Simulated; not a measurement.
# Ir2CB2Ce, r2SCAN +U: a self-consistent calculation at fixed positions

Program: an electronic-structure code (development build), plane waves with its own PAW datasets. The cell is strained, with displaced atoms. It was generated, and needn't be a real material.

## Input

Lengths are in Å, energies in eV and positions fractional. Keys for the starting density, mixing and convergence are left out.

```yaml
crystal:
  lattice:
    - [0.027017, 3.759408, -0.01388]
    - [3.725765, 0.027017, 0.048597]
    - [1.811007, 1.911888, -5.112228]
  atoms:
    - { symbol: Ir, position: [0.799555, 0.234769, 0.490937] }
    - { symbol: Ir, position: [0.251361, 0.70893, 0.530049] }
    - { symbol: C, position: [0.993705, 0.994139, 0.976542] }
    - { symbol: B, position: [0.196111, 0.162582, 0.6981] }
    - { symbol: B, position: [0.883086, 0.890726, 0.282568] }
    - { symbol: Ce, position: [0.483998, 0.493584, 0.037155] }
kpoints:
  mp_grid: { grid: [5, 5, 4], shift: [0.0, 0.0, 0.5] }
magnetization:
  spin_polarized: true
scf:
  occupations: { method: gaussian, width: 0.2278 }
hamiltonian:
  pseudopotentials: { kind: paw }
  xc: r2scan
  hubbard: { projectors: atomic, sites: [{ species: Ce, l: f, u_eff: 2.37 }] }
basis:
  ecutwfc: 500
```

## Result

- Free energy: -31053.8760 eV per cell, -5175.6460 eV per atom (its zero depends on the PAW datasets)
- Energy extrapolated to zero smearing: -31053.8461 eV per cell
- Valence electrons: 56
- k-points at the start of the run: 50
- Spin: collinear
- Total spin moment of the cell: about 0.8 μB

Electrons near each atom are the smooth valence density's integral over a sphere (radii in Å: Ir 1.40, C 1.06, B 1.15, Ce 1.40). The spheres may overlap, only waves up to 11 Å⁻¹ are summed, and the values aren't ionic charges. The spin moments are the program's own, from other spheres that don't overlap.

| Atom | Electrons | Spin moment, μB |
|---|---|---|
| Ir 1 | 16.70 | -0.02 |
| Ir 2 | 16.66 | -0.02 |
| C 3 | 4.22 | -0.04 |
| B 4 | 4.01 | 0.00 |
| B 5 | 3.52 | 0.00 |
| Ce 6 | 9.44 | 0.80 |

Eigenvalues of the Hubbard occupation matrices (spin up; spin down):

- Ce 6 4f: 0.02 0.02 0.02 0.02 0.03 0.05 0.86; 0.02 0.02 0.02 0.02 0.03 0.04 0.04

Long-wave Fourier components of the smooth valence density, as its integral over the cell times exp(-iG·r), in electrons:

| h k l | d, Å | Re | Im |
|---|---|---|---|
| 0 0 1 | 5.128 | -17.5 | 0.29 |
| 1 0 1 | 3.538 | -1.42 | 1.06 |
| 0 1 0 | 3.530 | -2.65 | -0.84 |
| 1 0 0 | 3.521 | 2.28 | -1.53 |
| 0 1 1 | 3.472 | -1.96 | 1.34 |
| 1 1 1 | 2.665 | -9.66 | 0.12 |
| 1 -1 0 | 2.627 | -8.46 | 5.84 |
| 0 0 2 | 2.564 | 19.1 | -3.21 |
| 0 1 -1 | 2.552 | 0.32 | 0.09 |
| 1 0 2 | 2.539 | -4.50 | 2.56 |
| 1 0 -1 | 2.520 | -7.32 | -0.26 |
| 0 1 2 | 2.487 | -0.17 | 2.17 |
| 1 1 0 | 2.378 | 18.8 | 0.93 |
| 1 -1 1 | 2.361 | 17.9 | -6.00 |

This state isn't known to be the ground state. An open f shell has many self-consistent states, and a run often ends in a higher one.
